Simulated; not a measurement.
# Mo4Se8Ga, r2SCAN: a self-consistent calculation at fixed positions

Program: an electronic-structure code (development build), plane waves with its own PAW datasets. The cell matches entry 4003979 of the Crystallography Open Database, at 1.024 times its volume per atom.

## Input

Lengths are in Å, energies in eV and positions fractional. Keys for the starting density, mixing and convergence are left out.

```yaml
crystal:
  lattice:
    - [3.63896418, 2.10096157, 5.85875853]
    - [-3.63896418, 2.10096157, 5.85875853]
    - [0.0, -4.20192315, 5.85875853]
  atoms:
    - { symbol: Mo, position: [0.4018, 0.4018, 0.4018] }
    - { symbol: Mo, position: [0.3976, 0.8051, 0.3976] }
    - { symbol: Mo, position: [0.3976, 0.3976, 0.8051] }
    - { symbol: Mo, position: [0.8051, 0.3976, 0.3976] }
    - { symbol: Se, position: [0.6353, 0.6353, 0.6353] }
    - { symbol: Se, position: [0.6395, 0.0897, 0.6395] }
    - { symbol: Se, position: [0.6395, 0.6395, 0.0897] }
    - { symbol: Se, position: [0.0897, 0.6395, 0.6395] }
    - { symbol: Se, position: [0.1365, 0.1365, 0.1365] }
    - { symbol: Se, position: [0.1384, 0.5905, 0.1384] }
    - { symbol: Se, position: [0.1384, 0.1384, 0.5905] }
    - { symbol: Se, position: [0.5905, 0.1384, 0.1384] }
    - { symbol: Ga, position: [0.0, 0.0, 0.0] }
kpoints:
  mp_grid: { grid: [3, 3, 3], shift: [0.0, 0.0, 0.0] }
magnetization:
  spin_polarized: false
scf:
  occupations: { method: cold, width: 0.0167 }
  lower_state_search: "off"
hamiltonian:
  pseudopotentials: { kind: paw }
  xc: r2scan
basis:
  ecutwfc: 500
```

## Result

- Free energy: -67494.5847 eV per cell, -5191.8911 eV per atom (its zero depends on the PAW datasets)
- Energy extrapolated to zero smearing: -67494.5845 eV per cell
- Valence electrons: 197
- k-points at the start of the run: 6
- Spin: not polarised

Electrons near each atom are the smooth valence density's integral over a sphere (radii in Å: Mo 1.40, Se 1.40, Ga 1.40). The spheres may overlap, only waves up to 11 Å⁻¹ are summed, and the values aren't ionic charges.

| Atom | Electrons |
|---|---|
| Mo 1 | 12.72 |
| Mo 2 | 12.73 |
| Mo 3 | 12.73 |
| Mo 4 | 12.73 |
| Se 5 | 15.26 |
| Se 6 | 15.24 |
| Se 7 | 15.24 |
| Se 8 | 15.24 |
| Se 9 | 15.17 |
| Se 10 | 15.14 |
| Se 11 | 15.14 |
| Se 12 | 15.14 |
| Ga 13 | 12.17 |

Long-wave Fourier components of the smooth valence density, as its integral over the cell times exp(-iG·r), in electrons:

| h k l | d, Å | Re | Im |
|---|---|---|---|
| 1 0 0 | 5.933 | -12.9 | -9.72 |
| 0 0 1 | 5.933 | -12.9 | -9.72 |
| 0 1 0 | 5.933 | -12.9 | -9.72 |
| 1 1 1 | 5.859 | -14.2 | 9.95 |
| 1 0 1 | 5.122 | 8.79 | 0.11 |
| 0 1 1 | 5.122 | 8.79 | 0.11 |
| 1 1 0 | 5.122 | 8.79 | 0.11 |
| 0 1 -1 | 3.639 | 15.1 | 0.00 |
| 1 0 -1 | 3.639 | 15.1 | 0.00 |
| 1 -1 0 | 3.639 | 15.1 | 0.00 |
| 1 1 2 | 3.605 | 15.1 | -1.04 |
| 2 1 1 | 3.605 | 15.1 | -1.04 |
| 1 2 1 | 3.605 | 15.1 | -1.04 |
| 1 -1 1 | 3.102 | 15.7 | 10.8 |

This state isn't known to be the ground state.
